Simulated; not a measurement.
# Tb2Ru2As2O2, r2SCAN: a self-consistent calculation at fixed positions

Program: an electronic-structure code (development build), plane waves with its own PAW datasets. The cell is strained, with displaced atoms. It was generated, and needn't be a real material.

## Input

Lengths are in Å, energies in eV and positions fractional. Keys for the starting density, mixing and convergence are left out.

```yaml
crystal:
  lattice:
    - [4.075024, -0.012703, -0.091443]
    - [-0.012703, 4.134339, 0.196424]
    - [-0.183344, 0.393834, 8.035438]
  atoms:
    - { symbol: Tb, position: [0.247051, 0.283802, 0.129643] }
    - { symbol: Tb, position: [0.771282, 0.766091, 0.850065] }
    - { symbol: Ru, position: [0.726886, 0.272924, 0.511833] }
    - { symbol: Ru, position: [0.27729, 0.770479, 0.498201] }
    - { symbol: As, position: [0.284261, 0.292051, 0.694589] }
    - { symbol: As, position: [0.733406, 0.696822, 0.362538] }
    - { symbol: O, position: [0.702822, 0.267995, 0.980756] }
    - { symbol: O, position: [0.290337, 0.815376, 0.99653] }
kpoints:
  mp_grid: { grid: [5, 5, 3], shift: [0.5, 0.0, 0.0] }
magnetization:
  spin_polarized: false
scf:
  occupations: { method: fermi_dirac }
  lower_state_search: standard
hamiltonian:
  pseudopotentials: { kind: paw }
  xc: r2scan
basis:
  ecutwfc: 500
```

## Result

- Free energy: -42557.8572 eV per cell, -5319.7322 eV per atom (its zero depends on the PAW datasets)
- Energy extrapolated to zero smearing: -42557.7688 eV per cell
- Valence electrons: 112
- k-points at the start of the run: 38
- Spin: not polarised

Electrons near each atom are the smooth valence density's integral over a sphere (radii in Å: Tb 1.40, Ru 1.40, As 1.40, O 0.95). The spheres may overlap, only waves up to 11 Å⁻¹ are summed, and the values aren't ionic charges.

| Atom | Electrons |
|---|---|
| Tb 1 | 16.75 |
| Tb 2 | 16.80 |
| Ru 3 | 15.67 |
| Ru 4 | 15.43 |
| As 5 | 14.35 |
| As 6 | 15.12 |
| O 7 | 5.71 |
| O 8 | 5.69 |

Long-wave Fourier components of the smooth valence density, as its integral over the cell times exp(-iG·r), in electrons:

| h k l | d, Å | Re | Im |
|---|---|---|---|
| 0 0 1 | 8.002 | -9.78 | 5.72 |
| 0 1 0 | 4.120 | -7.25 | -0.37 |
| 1 0 0 | 4.072 | -8.37 | 0.07 |
| 0 0 2 | 4.001 | 18.1 | 3.43 |
| 0 1 1 | 3.815 | 3.75 | -1.77 |
| 1 0 -1 | 3.697 | 6.44 | -4.62 |
| 1 0 1 | 3.565 | 0.91 | -5.34 |
| 0 1 -1 | 3.527 | 4.04 | -7.55 |
| 0 1 2 | 3.019 | -35.3 | 5.15 |
| 1 0 -2 | 2.920 | 33.0 | 1.45 |
| 1 -1 0 | 2.900 | 14.7 | -4.31 |
| 1 1 0 | 2.892 | -13.3 | 0.38 |
| 1 -1 -1 | 2.818 | 13.6 | 0.72 |
| 1 0 2 | 2.792 | -39.8 | 4.10 |

This state isn't known to be the ground state.
